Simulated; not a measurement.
# AgSb2F12, PBE: a self-consistent calculation at fixed positions

Program: an electronic-structure code (development build), plane waves with its own PAW datasets. The cell matches entry 4027805 of the Crystallography Open Database, at 0.992 times its volume per atom.

## Input

Lengths are in Å, energies in eV and positions fractional. Keys for the starting density, mixing and convergence are left out.

```yaml
crystal:
  lattice:
    - [5.209252, 0.0, 0.0]
    - [2.278898, 4.952399, 0.0]
    - [0.149726, 2.298293, 8.445809]
  atoms:
    - { symbol: Ag, position: [0.5, 0.5, 0.5] }
    - { symbol: Sb, position: [0.73221, 0.01298, 0.234] }
    - { symbol: Sb, position: [0.26779, 0.98702, 0.766] }
    - { symbol: F, position: [0.3479, 0.2279, 0.2258] }
    - { symbol: F, position: [0.6521, 0.7721, 0.7742] }
    - { symbol: F, position: [0.7739, 0.2253, 0.3719] }
    - { symbol: F, position: [0.2261, 0.7747, 0.6281] }
    - { symbol: F, position: [0.6906, 0.773, 0.1338] }
    - { symbol: F, position: [0.3094, 0.227, 0.8662] }
    - { symbol: F, position: [0.7935, 0.2401, 0.0606] }
    - { symbol: F, position: [0.2065, 0.7599, 0.9394] }
    - { symbol: F, position: [0.6922, 0.7728, 0.431] }
    - { symbol: F, position: [0.3078, 0.2272, 0.569] }
    - { symbol: F, position: [0.1209, 0.792, 0.2899] }
    - { symbol: F, position: [0.8791, 0.208, 0.7101] }
kpoints:
  mp_grid: { grid: [4, 4, 2], shift: [0.5, 0.0, 0.0] }
magnetization:
  spin_polarized: false
scf:
  occupations: { method: fermi_dirac }
  lower_state_search: "off"
hamiltonian:
  pseudopotentials: { kind: paw }
  xc: pbe
basis:
  ecutwfc: 420
```

## Result

- Free energy: -30255.9961 eV per cell, -2017.0664 eV per atom (its zero depends on the PAW datasets)
- Energy extrapolated to zero smearing: -30255.9281 eV per cell
- Valence electrons: 133
- k-points at the start of the run: 16
- Spin: not polarised

Electrons near each atom are the smooth valence density's integral over a sphere (radii in Å: Ag 1.40, Sb 1.40, F 0.96). The spheres may overlap, only waves up to 11 Å⁻¹ are summed, and the values aren't ionic charges.

| Atom | Electrons |
|---|---|
| Ag 1 | 17.90 |
| Sb 2 | 14.63 |
| Sb 3 | 14.63 |
| F 4 | 6.75 |
| F 5 | 6.75 |
| F 6 | 6.74 |
| F 7 | 6.74 |
| F 8 | 6.76 |
| F 9 | 6.76 |
| F 10 | 6.75 |
| F 11 | 6.75 |
| F 12 | 6.74 |
| F 13 | 6.74 |
| F 14 | 6.76 |
| F 15 | 6.76 |

Long-wave Fourier components of the smooth valence density, as the integral over the cell of the density times exp(-iG·r), in electrons:

| h k l | d, Å | Re | Im |
|---|---|---|---|
| 0 0 1 | 8.446 | -16.2 | 0.00 |
| 0 1 0 | 4.779 | 18.4 | 0.00 |
| 0 1 1 | 4.725 | 14.7 | 0.00 |
| 1 0 0 | 4.710 | -20.0 | 0.00 |
| 1 1 0 | 4.431 | 14.4 | 0.00 |
| 1 0 -1 | 4.295 | -15.4 | 0.00 |
| 0 0 2 | 4.223 | -13.6 | 0.00 |
| 1 1 1 | 4.195 | 15.2 | 0.00 |
| 1 0 1 | 3.953 | 42.4 | 0.00 |
| 0 1 -1 | 3.758 | 16.0 | 0.00 |
| 1 1 -1 | 3.699 | -40.1 | 0.00 |
| 0 1 2 | 3.680 | -39.5 | 0.00 |
| 1 1 2 | 3.319 | 16.7 | 0.00 |
| 1 0 -2 | 3.308 | -15.7 | 0.00 |

This state isn't known to be the ground state.
